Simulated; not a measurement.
# LuFe2O4Pd, LDA: a self-consistent calculation at fixed positions

Program: an electronic-structure code (development build), plane waves with its own PAW datasets. The cell is a crystal's, with a point defect. It was generated, and needn't be a real material.

## Input

Lengths are in Å, energies in eV and positions fractional. Keys for the starting density, mixing and convergence are left out.

```yaml
crystal:
  lattice:
    - [3.576021, -0.017895, -0.034746]
    - [-1.803508, 3.253903, 0.093598]
    - [-0.074768, -1.947729, 8.779776]
  atoms:
    - { symbol: Lu, position: [0.074914, 0.023608, 0.001427] }
    - { symbol: Fe, position: [0.183031, 0.421188, 0.662242] }
    - { symbol: Fe, position: [0.827999, 0.589465, 0.339618] }
    - { symbol: O, position: [0.116678, 0.251113, 0.376093] }
    - { symbol: O, position: [0.904723, 0.765588, 0.634818] }
    - { symbol: O, position: [0.251993, 0.554942, 0.86983] }
    - { symbol: O, position: [0.671531, 0.367511, 0.119429] }
    - { symbol: Pd, position: [0.4873, 0.920404, 0.43724] }
kpoints:
  mp_grid: { grid: [6, 6, 2], shift: [0.0, 0.0, 0.5] }
magnetization:
  spin_polarized: false
scf:
  occupations: { method: fermi_dirac }
  lower_state_search: "off"
hamiltonian:
  pseudopotentials: { kind: paw }
  xc: lda
basis:
  ecutwfc: 420
```

## Result

- Free energy: -32395.3611 eV per cell, -4049.4201 eV per atom (its zero depends on the PAW datasets)
- Energy extrapolated to zero smearing: -32395.1615 eV per cell
- Valence electrons: 99
- k-points at the start of the run: 36
- Spin: not polarised

Electrons near each atom are the smooth valence density's integral over a sphere (radii in Å: Lu 1.40, Fe 1.40, O 0.95, Pd 1.40). The spheres may overlap, only waves up to 11 Å⁻¹ are summed, and the values aren't ionic charges.

| Atom | Electrons |
|---|---|
| Lu 1 | 22.96 |
| Fe 2 | 15.81 |
| Fe 3 | 16.45 |
| O 4 | 5.61 |
| O 5 | 5.47 |
| O 6 | 5.65 |
| O 7 | 5.66 |
| Pd 8 | 17.76 |

Long-wave Fourier components of the smooth valence density, as its integral over the cell times exp(-iG·r), in electrons:

| h k l | d, Å | Re | Im |
|---|---|---|---|
| 0 0 1 | 8.822 | -7.98 | -6.08 |
| 0 0 2 | 4.411 | 18.2 | 10.1 |
| 0 1 -1 | 3.200 | 10.7 | -4.38 |
| 0 1 0 | 3.184 | 0.82 | 2.09 |
| 1 -1 0 | 3.136 | 10.2 | -0.86 |
| 1 0 0 | 3.100 | 18.7 | -10.2 |
| 1 0 -1 | 3.031 | -4.49 | -12.3 |
| 1 -1 1 | 3.031 | 0.56 | -6.00 |
| 0 0 3 | 2.941 | 35.6 | -12.7 |
| 1 -1 -1 | 2.884 | 36.9 | -13.5 |
| 0 1 -2 | 2.858 | 41.9 | -5.02 |
| 1 0 1 | 2.828 | 32.0 | -1.05 |
| 0 1 1 | 2.825 | 14.4 | -13.8 |
| 1 0 -2 | 2.680 | 6.19 | -1.84 |

This state isn't known to be the ground state.
